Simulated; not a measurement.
# TlS2, PBE: a self-consistent calculation at fixed positions

Program: an electronic-structure code (development build), plane waves with its own PAW datasets. The cell is a crystal's, with a point defect. It was generated, and needn't be a real material.

## Input

Lengths are in Å, energies in eV and positions fractional. Keys for the starting density, mixing and convergence are left out.

```yaml
crystal:
  lattice:
    - [3.54105, 0.01773, -0.029487]
    - [-1.75517, 3.001053, 0.036221]
    - [-1.826304, 1.045655, 7.353172]
  atoms:
    - { symbol: Tl, position: [0.103583, 0.828266, 0.449547] }
    - { symbol: S, position: [0.266003, 0.469084, 0.205055] }
    - { symbol: S, position: [0.645319, 0.42308, 0.829137] }
kpoints:
  mp_grid: { grid: [6, 6, 3], shift: [0.0, 0.0, 0.0] }
magnetization:
  spin_polarized: false
scf:
  occupations: { method: fermi_dirac }
  lower_state_search: "off"
hamiltonian:
  pseudopotentials: { kind: paw }
  xc: pbe
basis:
  ecutwfc: 420
```

## Result

- Free energy: -13245.6368 eV per cell, -4415.2123 eV per atom (its zero depends on the PAW datasets)
- Energy extrapolated to zero smearing: -13245.5750 eV per cell
- Valence electrons: 25
- k-points at the start of the run: 56
- Spin: not polarised

Electrons near each atom are the smooth valence density's integral over a sphere (radii in Å: Tl 1.40, S 1.32). The spheres may overlap, only waves up to 11 Å⁻¹ are summed, and the values aren't ionic charges.

| Atom | Electrons |
|---|---|
| Tl 1 | 11.25 |
| S 2 | 5.11 |
| S 3 | 4.76 |

Long-wave Fourier components of the smooth valence density, as its integral over the cell times exp(-iG·r), in electrons:

| h k l | d, Å | Re | Im |
|---|---|---|---|
| 0 0 1 | 7.330 | -6.87 | -3.98 |
| 0 0 2 | 3.665 | 1.82 | 5.87 |
| 1 0 0 | 3.033 | 3.72 | -4.79 |
| 1 -1 -1 | 3.018 | -0.96 | 6.00 |
| 0 1 0 | 2.976 | -1.46 | 4.38 |
| 1 0 -1 | 2.958 | -0.53 | 6.92 |
| 0 1 1 | 2.913 | -2.26 | -6.78 |
| 1 -1 0 | 2.912 | 0.12 | -6.60 |
| 1 -1 -2 | 2.684 | -7.62 | -4.85 |
| 1 0 1 | 2.669 | -9.61 | 1.36 |
| 0 1 -1 | 2.624 | -5.89 | -4.98 |
| 1 0 -2 | 2.523 | 4.32 | -3.83 |
| 0 1 2 | 2.500 | 1.95 | 5.85 |
| 1 -1 1 | 2.475 | 2.38 | 4.82 |

This state isn't known to be the ground state.
